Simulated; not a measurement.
# Tl3Sn3Mg3, a composed functional: a self-consistent calculation at fixed positions

Program: an electronic-structure code (development build), plane waves with its own PAW datasets. The cell is a known structure type with other elements put in, then strained and with its atoms displaced. It was generated, and needn't be a real material.

## Input

Lengths are in Å, energies in eV and positions fractional. Keys for the starting density, mixing and convergence are left out.

```yaml
crystal:
  lattice:
    - [3.437947, 6.440936, -0.224376]
    - [-3.932984, 6.726746, -0.119823]
    - [-0.064062, -0.121763, 4.634443]
  atoms:
    - { symbol: Tl, position: [0.362002, 0.308463, 0.521062] }
    - { symbol: Tl, position: [0.653593, 0.674309, 0.492224] }
    - { symbol: Sn, position: [0.563549, 0.459685, 0.963318] }
    - { symbol: Sn, position: [0.418987, 0.975938, 0.014308] }
    - { symbol: Sn, position: [0.981487, 0.570844, 0.030944] }
    - { symbol: Tl, position: [0.007475, 0.988781, 0.00433] }
    - { symbol: Mg, position: [0.191885, 0.776806, 0.476239] }
    - { symbol: Mg, position: [0.761132, 0.981293, 0.494747] }
    - { symbol: Mg, position: [0.002876, 0.233765, 0.501416] }
kpoints:
  mp_grid: { grid: [3, 3, 4], shift: [0.5, 0.0, 0.5] }
magnetization:
  spin_polarized: false
scf:
  occupations: { method: fermi_dirac }
  lower_state_search: "off"
hamiltonian:
  pseudopotentials: { kind: paw }
  xc:
    exchange: { pbe: { weight: 1.0, kappa: 1.298, mu: 0.1938 } }
    correlation: lyp
basis:
  ecutwfc: 420
```

## Result

- Free energy: -57963.4649 eV per cell, -6440.3850 eV per atom (its zero depends on the PAW datasets)
- Energy extrapolated to zero smearing: -57963.3894 eV per cell
- Valence electrons: 111
- k-points at the start of the run: 18
- Spin: not polarised

Electrons near each atom are the smooth valence density's integral over a sphere (radii in Å: Tl 1.40, Sn 1.40, Mg 1.40). The spheres may overlap, only waves up to 11 Å⁻¹ are summed, and the values aren't ionic charges.

| Atom | Electrons |
|---|---|
| Tl 1 | 11.40 |
| Tl 2 | 11.45 |
| Sn 3 | 12.16 |
| Sn 4 | 12.20 |
| Sn 5 | 12.14 |
| Tl 6 | 11.51 |
| Mg 7 | 9.01 |
| Mg 8 | 9.00 |
| Mg 9 | 8.86 |

Long-wave Fourier components of the smooth valence density, as its integral over the cell times exp(-iG·r), in electrons:

| h k l | d, Å | Re | Im |
|---|---|---|---|
| 0 1 0 | 6.637 | 2.68 | 5.32 |
| 1 1 0 | 6.562 | 0.65 | -3.29 |
| 1 0 0 | 6.213 | 0.72 | 0.76 |
| 0 0 1 | 4.628 | -2.62 | -1.49 |
| 1 2 0 | 3.894 | 7.37 | 0.96 |
| 1 1 -1 | 3.882 | 2.10 | -8.53 |
| 1 0 -1 | 3.807 | 0.88 | 2.89 |
| 0 1 1 | 3.797 | 1.72 | 1.11 |
| 0 1 -1 | 3.795 | -6.65 | 5.53 |
| 1 1 1 | 3.689 | 1.03 | -2.48 |
| 1 -1 0 | 3.676 | 10.9 | -5.59 |
| 2 1 0 | 3.638 | 8.02 | 0.74 |
| 1 0 1 | 3.623 | -0.78 | -5.41 |
| 0 2 0 | 3.319 | 12.3 | 2.70 |

This state isn't known to be the ground state.
